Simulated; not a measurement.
# MnCs2F6, PBE: a self-consistent calculation at fixed positions

Program: an electronic-structure code (development build), plane waves with its own PAW datasets. The cell is a known structure type with other elements put in, at an estimated volume. It was generated, and needn't be a real material.

## Input

Lengths are in Å, energies in eV and positions fractional. Keys for the starting density, mixing and convergence are left out.

```yaml
crystal:
  lattice:
    - [0.0, 4.45844067, 4.45844067]
    - [4.45844067, 0.0, 4.45844067]
    - [4.45844067, 4.45844067, 0.0]
  atoms:
    - { symbol: Mn, position: [0.0, 0.0, 0.0], spin: 3.0 }
    - { symbol: Cs, position: [0.25, 0.25, 0.25] }
    - { symbol: Cs, position: [0.75, 0.75, 0.75] }
    - { symbol: F, position: [0.797027539, 0.202972461, 0.202972461] }
    - { symbol: F, position: [0.202972461, 0.797027539, 0.797027539] }
    - { symbol: F, position: [0.202972461, 0.797027539, 0.202972461] }
    - { symbol: F, position: [0.797027539, 0.202972461, 0.797027539] }
    - { symbol: F, position: [0.202972461, 0.202972461, 0.797027539] }
    - { symbol: F, position: [0.797027539, 0.797027539, 0.202972461] }
kpoints:
  mp_grid: { grid: [4, 4, 4], shift: [0.0, 0.0, 0.0] }
magnetization:
  spin_polarized: true
scf:
  occupations: { method: fermi_dirac, width: 0.038 }
hamiltonian:
  pseudopotentials: { kind: paw }
  xc: pbe
basis:
  ecutwfc: 420
```

## Result

- Free energy: -20098.4703 eV per cell, -2233.1634 eV per atom (its zero depends on the PAW datasets)
- Energy extrapolated to zero smearing: -20098.4703 eV per cell
- Valence electrons: 75
- k-points at the start of the run: 8
- Spin: collinear
- Total spin moment of the cell: about 3.0 μB

Electrons near each atom are the smooth valence density's integral over a sphere (radii in Å: Mn 1.40, Cs 1.40, F 0.96). The spheres may overlap, only waves up to 11 Å⁻¹ are summed, and the values aren't ionic charges. The spin moments are the program's own, from other spheres that don't overlap.

| Atom | Electrons | Spin moment, μB |
|---|---|---|
| Mn 1 | 16.62 | 2.35 |
| Cs 2 | 6.69 | 0.00 |
| Cs 3 | 6.69 | 0.00 |
| F 4 | 6.71 | 0.04 |
| F 5 | 6.71 | 0.04 |
| F 6 | 6.71 | 0.04 |
| F 7 | 6.71 | 0.04 |
| F 8 | 6.71 | 0.04 |
| F 9 | 6.71 | 0.04 |

Long-wave Fourier components of the smooth valence density, as its integral over the cell times exp(-iG·r), in electrons:

| h k l | d, Å | Re | Im |
|---|---|---|---|
| 0 0 1 | 5.148 | 24.0 | 0.00 |
| 0 1 0 | 5.148 | 24.0 | 0.00 |
| 1 0 0 | 5.148 | 24.0 | 0.00 |
| 1 1 1 | 5.148 | 24.0 | 0.00 |
| 0 1 1 | 4.458 | 16.4 | 0.00 |
| 1 0 1 | 4.458 | 16.4 | 0.00 |
| 1 1 0 | 4.458 | 16.4 | 0.00 |
| 1 2 1 | 3.153 | 9.55 | 0.00 |
| 2 1 1 | 3.153 | 9.55 | 0.00 |
| 0 1 -1 | 3.153 | 9.55 | 0.00 |
| 1 0 -1 | 3.153 | 9.55 | 0.00 |
| 1 1 2 | 3.153 | 9.55 | 0.00 |
| 1 -1 0 | 3.153 | 9.55 | 0.00 |
| 0 1 2 | 2.688 | 7.43 | 0.00 |

This state isn't known to be the ground state.
